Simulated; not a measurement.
# K8F7N, r2SCAN: a self-consistent calculation at fixed positions

Program: an electronic-structure code (development build), plane waves with its own PAW datasets. The cell is a crystal's, with a point defect. It was generated, and needn't be a real material.

## Input

Lengths are in Å, energies in eV and positions fractional. Keys for the starting density, mixing and convergence are left out.

```yaml
crystal:
  lattice:
    - [0.0, 5.35019012, 5.35019012]
    - [5.35019012, 0.0, 5.35019012]
    - [5.35019012, 5.35019012, 0.0]
  atoms:
    - { symbol: K, position: [0.0, 0.0, 0.0] }
    - { symbol: K, position: [0.007491549, 0.007491549, 0.492508451] }
    - { symbol: K, position: [0.007491549, 0.492508451, 0.007491549] }
    - { symbol: K, position: [0.007491549, 0.492508451, 0.492508451] }
    - { symbol: K, position: [0.492508451, 0.007491549, 0.007491549] }
    - { symbol: K, position: [0.492508451, 0.007491549, 0.492508451] }
    - { symbol: K, position: [0.492508451, 0.492508451, 0.007491549] }
    - { symbol: K, position: [0.5, 0.5, 0.5] }
    - { symbol: F, position: [0.25, 0.25, 0.25] }
    - { symbol: F, position: [0.25, 0.25, 0.75] }
    - { symbol: F, position: [0.25, 0.75, 0.25] }
    - { symbol: F, position: [0.25, 0.75, 0.75] }
    - { symbol: F, position: [0.75, 0.25, 0.25] }
    - { symbol: F, position: [0.75, 0.25, 0.75] }
    - { symbol: F, position: [0.75, 0.75, 0.25] }
    - { symbol: "N", position: [0.75, 0.75, 0.75], spin: 2.0 }
kpoints:
  mp_grid: { grid: [3, 3, 3], shift: [0.0, 0.0, 0.0] }
magnetization:
  spin_polarized: true
scf:
  occupations: { method: gaussian, width: 0.0638 }
hamiltonian:
  pseudopotentials: { kind: paw }
  xc: r2scan
basis:
  ecutwfc: 500
```

## Result

- Free energy: -18411.0366 eV per cell, -1150.6898 eV per atom (its zero depends on the PAW datasets)
- Energy extrapolated to zero smearing: -18411.0366 eV per cell
- Valence electrons: 126
- k-points at the start of the run: 14 (the crystal's symmetry wasn't imposed)
- Spin: collinear
- Total spin moment of the cell: about 2.0 μB

Electrons near each atom are the smooth valence density's integral over a sphere (radii in Å: K 1.40, F 0.96, N 1.02). The spheres may overlap, only waves up to 11 Å⁻¹ are summed, and the values aren't ionic charges. The spin moments are the program's own, from other spheres that don't overlap.

| Atom | Electrons | Spin moment, μB |
|---|---|---|
| K 1 | 7.86 | 0.00 |
| K 2 | 7.87 | 0.01 |
| K 3 | 7.87 | 0.01 |
| K 4 | 7.89 | 0.00 |
| K 5 | 7.89 | 0.00 |
| K 6 | 7.87 | 0.01 |
| K 7 | 7.87 | 0.01 |
| K 8 | 7.86 | 0.00 |
| F 9 | 6.74 | 0.00 |
| F 10 | 6.72 | 0.00 |
| F 11 | 6.72 | 0.00 |
| F 12 | 6.72 | 0.00 |
| F 13 | 6.72 | 0.00 |
| F 14 | 6.72 | 0.00 |
| F 15 | 6.72 | 0.00 |
| N 16 | 4.38 | 1.71 |

Long-wave Fourier components of the smooth valence density, as its integral over the cell times exp(-iG·r), in electrons:

| h k l | d, Å | Re | Im |
|---|---|---|---|
| 0 0 1 | 6.178 | 0.00 | -4.20 |
| 0 1 0 | 6.178 | 0.00 | -4.20 |
| 1 0 0 | 6.178 | 0.00 | -4.20 |
| 1 1 1 | 6.178 | 0.00 | 4.20 |
| 0 1 1 | 5.350 | 2.23 | 0.00 |
| 1 0 1 | 5.350 | 2.02 | 0.00 |
| 1 1 0 | 5.350 | 2.02 | 0.00 |
| 1 1 2 | 3.783 | -2.16 | 0.00 |
| 1 2 1 | 3.783 | -2.16 | 0.00 |
| 1 -1 0 | 3.783 | -2.16 | 0.00 |
| 2 1 1 | 3.783 | -2.00 | 0.00 |
| 0 1 -1 | 3.783 | -2.00 | 0.00 |
| 1 0 -1 | 3.783 | -2.16 | 0.00 |
| 0 2 1 | 3.226 | 0.00 | 1.88 |

This state isn't known to be the ground state.
